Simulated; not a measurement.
# Mo2Au4S8, a composed functional: a self-consistent calculation at fixed positions

Program: an electronic-structure code (development build), plane waves with its own PAW datasets. The cell is a known structure type with other elements put in, at an estimated volume. It was generated, and needn't be a real material.

## Input

Lengths are in Å, energies in eV and positions fractional. Keys for the starting density, mixing and convergence are left out.

```yaml
crystal:
  lattice:
    - [0.0, 5.32708196, 5.32708196]
    - [5.32708196, 0.0, 5.32708196]
    - [5.32708196, 5.32708196, 0.0]
  atoms:
    - { symbol: Mo, position: [0.0, 0.0, 0.0] }
    - { symbol: Mo, position: [0.25, 0.25, 0.25] }
    - { symbol: Au, position: [0.625, 0.625, 0.625] }
    - { symbol: Au, position: [0.125, 0.625, 0.625] }
    - { symbol: Au, position: [0.625, 0.625, 0.125] }
    - { symbol: Au, position: [0.625, 0.125, 0.625] }
    - { symbol: S, position: [0.364, 0.364, 0.364] }
    - { symbol: S, position: [0.342, 0.886, 0.886] }
    - { symbol: S, position: [0.364, 0.364, 0.908] }
    - { symbol: S, position: [0.886, 0.342, 0.886] }
    - { symbol: S, position: [0.908, 0.364, 0.364] }
    - { symbol: S, position: [0.886, 0.886, 0.886] }
    - { symbol: S, position: [0.364, 0.908, 0.364] }
    - { symbol: S, position: [0.886, 0.886, 0.342] }
kpoints:
  mp_grid: { grid: [3, 3, 3], shift: [0.0, 0.0, 0.0] }
magnetization:
  spin_polarized: false
scf:
  occupations: { method: fermi_dirac }
  lower_state_search: "off"
hamiltonian:
  pseudopotentials: { kind: paw }
  xc:
    exchange: { pbe: { weight: 1.0, kappa: 1.289, mu: 0.215 } }
    correlation: { pbe: { weight: 1.0, beta: 0.0616 } }
basis:
  ecutwfc: 420
```

## Result

- Free energy: -69777.1466 eV per cell, -4984.0819 eV per atom (its zero depends on the PAW datasets)
- Energy extrapolated to zero smearing: -69777.0889 eV per cell
- Valence electrons: 152
- k-points at the start of the run: 4
- Spin: not polarised

Electrons near each atom are the smooth valence density's integral over a sphere (radii in Å: Mo 1.40, Au 1.40, S 1.32). The spheres may overlap, only waves up to 11 Å⁻¹ are summed, and the values aren't ionic charges.

| Atom | Electrons |
|---|---|
| Mo 1 | 13.60 |
| Mo 2 | 13.60 |
| Au 3 | 17.61 |
| Au 4 | 17.61 |
| Au 5 | 17.61 |
| Au 6 | 17.61 |
| S 7 | 5.49 |
| S 8 | 5.49 |
| S 9 | 5.49 |
| S 10 | 5.49 |
| S 11 | 5.49 |
| S 12 | 5.49 |
| S 13 | 5.49 |
| S 14 | 5.49 |

Long-wave Fourier components of the smooth valence density, as its integral over the cell times exp(-iG·r), in electrons:

| h k l | d, Å | Re | Im |
|---|---|---|---|
| 0 0 1 | 6.151 | -8.86 | 8.86 |
| 0 1 0 | 6.151 | -8.86 | 8.86 |
| 1 0 0 | 6.151 | -8.86 | 8.86 |
| 1 1 1 | 6.151 | -8.86 | -8.86 |
| 0 1 -1 | 3.767 | 19.1 | 0.00 |
| 1 0 -1 | 3.767 | 19.1 | 0.00 |
| 1 1 2 | 3.767 | 19.1 | 0.00 |
| 1 2 1 | 3.767 | 19.1 | 0.00 |
| 1 -1 0 | 3.767 | 19.1 | 0.00 |
| 2 1 1 | 3.767 | 19.1 | 0.00 |
| 0 1 2 | 3.212 | 26.3 | 26.3 |
| 0 2 1 | 3.212 | 26.3 | 26.3 |
| 1 0 2 | 3.212 | 26.3 | 26.3 |
| 1 1 -1 | 3.212 | 26.3 | -26.3 |

This state isn't known to be the ground state.
